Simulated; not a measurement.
# NiSbDy, r2SCAN +U: a self-consistent calculation at fixed positions

Program: an electronic-structure code (development build), plane waves with its own PAW datasets. The cell matches entry 1524279 of the Crystallography Open Database, at 1.045 times its volume per atom.

## Input

Lengths are in Å, energies in eV and positions fractional. Keys for the starting density, mixing and convergence are left out.

```yaml
crystal:
  lattice:
    - [0.0, 3.20053877, 3.20053877]
    - [3.20053877, 0.0, 3.20053877]
    - [3.20053877, 3.20053877, 0.0]
  atoms:
    - { symbol: Ni, position: [0.25, 0.25, 0.25], spin: 2.0 }
    - { symbol: Sb, position: [0.0, 0.0, 0.0] }
    - { symbol: Dy, position: [0.5, 0.5, 0.5], spin: -5.0 }
kpoints:
  mp_grid: { grid: [5, 5, 5], shift: [0.0, 0.0, 0.0] }
magnetization:
  spin_polarized: true
scf:
  occupations: { method: fermi_dirac }
hamiltonian:
  pseudopotentials: { kind: paw }
  xc: r2scan
  hubbard:
    projectors: all-electron-ortho-atomic
    sites:
      - { species: Dy, l: f, u_eff: 6.83 }
      - { species: Ni, l: d, u_eff: 3.09 }
basis:
  ecutwfc: 500
```

## Result

- Free energy: -22963.7732 eV per cell, -7654.5911 eV per atom (its zero depends on the PAW datasets)
- Energy extrapolated to zero smearing: -22963.7691 eV per cell
- Valence electrons: 53
- k-points at the start of the run: 63 (the crystal's symmetry wasn't imposed)
- Spin: collinear
- Total spin moment of the cell: about -5.0 μB

Electrons near each atom are the smooth valence density's integral over a sphere (radii in Å: Ni 1.38, Sb 1.40, Dy 1.40). The spheres may overlap, only waves up to 11 Å⁻¹ are summed, and the values aren't ionic charges. The spin moments are the program's own, from other spheres that don't overlap.

| Atom | Electrons | Spin moment, μB |
|---|---|---|
| Ni 1 | 17.79 | 0.12 |
| Sb 2 | 13.25 | 0.04 |
| Dy 3 | 17.76 | -5.08 |

Long-wave Fourier components of the smooth valence density, as its integral over the cell times exp(-iG·r), in electrons:

| h k l | d, Å | Re | Im |
|---|---|---|---|
| 0 0 1 | 3.696 | -3.85 | -15.0 |
| 0 1 0 | 3.696 | -3.86 | -15.0 |
| 1 0 0 | 3.696 | -3.85 | -15.0 |
| 1 1 1 | 3.696 | -3.85 | 15.0 |
| 0 1 1 | 3.200 | 8.26 | 0.00 |
| 1 0 1 | 3.200 | 8.26 | 0.00 |
| 1 1 0 | 3.200 | 8.26 | 0.00 |
| 0 1 -1 | 2.263 | 28.1 | 0.00 |
| 1 0 -1 | 2.263 | 28.1 | 0.00 |
| 1 1 2 | 2.263 | 28.1 | 0.00 |
| 1 2 1 | 2.263 | 28.1 | 0.00 |
| 1 -1 0 | 2.263 | 28.1 | 0.00 |
| 2 1 1 | 2.263 | 28.1 | 0.00 |
| 0 1 2 | 1.930 | -2.57 | 10.2 |

This state isn't known to be the ground state. An open f shell has many self-consistent states, and a run often ends in a higher one.
